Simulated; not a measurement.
# F6FeSn, PBE with spin-orbit coupling: a self-consistent calculation at fixed positions

Program: an electronic-structure code (development build), plane waves with its own PAW datasets. The cell is strained, with displaced atoms. It was generated, and needn't be a real material.

## Input

Lengths are in Å, energies in eV and positions fractional. Keys for the starting density, mixing and convergence are left out.

```yaml
crystal:
  lattice:
    - [5.286774, -0.001576, 0.011115]
    - [-2.644752, 4.548548, -0.015675]
    - [-2.633955, 1.506316, 4.73231]
  atoms:
    - { symbol: F, position: [0.461802, 0.996585, 0.27032] }
    - { symbol: F, position: [0.002074, 0.118648, 0.289377] }
    - { symbol: F, position: [0.83253, 0.629809, 0.204899] }
    - { symbol: F, position: [0.616958, 0.071069, 0.768392] }
    - { symbol: F, position: [0.012051, 0.755648, 0.788063] }
    - { symbol: F, position: [0.214404, 0.379521, 0.805073] }
    - { symbol: Fe, position: [0.485104, 0.510118, 0.477039], spin: 4, spin_axis: [-0.46855, 0.26796, 0.84182] }
    - { symbol: Sn, position: [0.988129, 0.005995, 0.003146] }
kpoints:
  mp_grid: { grid: [4, 4, 4], shift: [0.5, 0.0, 0.0] }
magnetization:
  noncollinear: true
  spin_orbit: true
scf:
  occupations: { method: fermi_dirac }
hamiltonian:
  pseudopotentials: { kind: paw_fr }
  xc: pbe
basis:
  ecutwfc: 420
```

## Result

- Free energy: -15354.8437 eV per cell, -1919.3555 eV per atom (its zero depends on the PAW datasets)
- Energy extrapolated to zero smearing: -15354.7997 eV per cell
- Valence electrons: 72
- k-points at the start of the run: 64
- Spin: spinor wavefunctions
- Total spin moment of the cell: about (-1.5, 3.3, -1.6) μB

Electrons near each atom are the smooth valence density's integral over a sphere (radii in Å: F 0.96, Fe 1.40, Sn 1.40). The spheres may overlap, only waves up to 11 Å⁻¹ are summed, and the values aren't ionic charges. The spin moments are the program's own, under a smooth weight round each atom that overlaps its neighbours', so an atom can show some of a neighbour's spin and they needn't add up to the total.

| Atom | Electrons | Spin moment (x, y, z), μB |
|---|---|---|
| F 1 | 6.63 | -0.03, 0.07, -0.04 |
| F 2 | 6.73 | -0.02, 0.03, -0.02 |
| F 3 | 6.84 | -0.01, 0.02, -0.01 |
| F 4 | 6.75 | -0.02, 0.05, -0.02 |
| F 5 | 6.63 | -0.02, 0.04, -0.02 |
| F 6 | 6.76 | -0.01, 0.03, -0.01 |
| Fe 7 | 14.40 | -1.36, 2.93, -1.40 |
| Sn 8 | 13.56 | 0.00, 0.01, 0.00 |

Long-wave Fourier components of the smooth valence density, as its integral over the cell times exp(-iG·r), in electrons:

| h k l | d, Å | Re | Im |
|---|---|---|---|
| 0 0 1 | 4.741 | 1.20 | -2.21 |
| 1 0 0 | 4.352 | 3.52 | 1.03 |
| 1 -1 -1 | 4.345 | 1.27 | 2.57 |
| 0 1 0 | 4.337 | 5.12 | 0.19 |
| 1 -1 0 | 3.856 | 19.0 | 0.75 |
| 1 0 -1 | 3.842 | 17.8 | 0.52 |
| 0 1 1 | 3.824 | 18.9 | -2.51 |
| 1 0 1 | 2.808 | 24.2 | 2.79 |
| 0 1 -1 | 2.807 | 14.0 | 3.51 |
| 1 -1 -2 | 2.799 | 26.3 | 1.51 |
| 2 -1 -1 | 2.643 | 4.09 | 5.35 |
| 1 -2 -1 | 2.631 | 5.23 | 6.65 |
| 1 1 0 | 2.629 | 5.93 | 7.08 |
| 1 -1 1 | 2.422 | -5.37 | -6.48 |

This state isn't known to be the ground state.
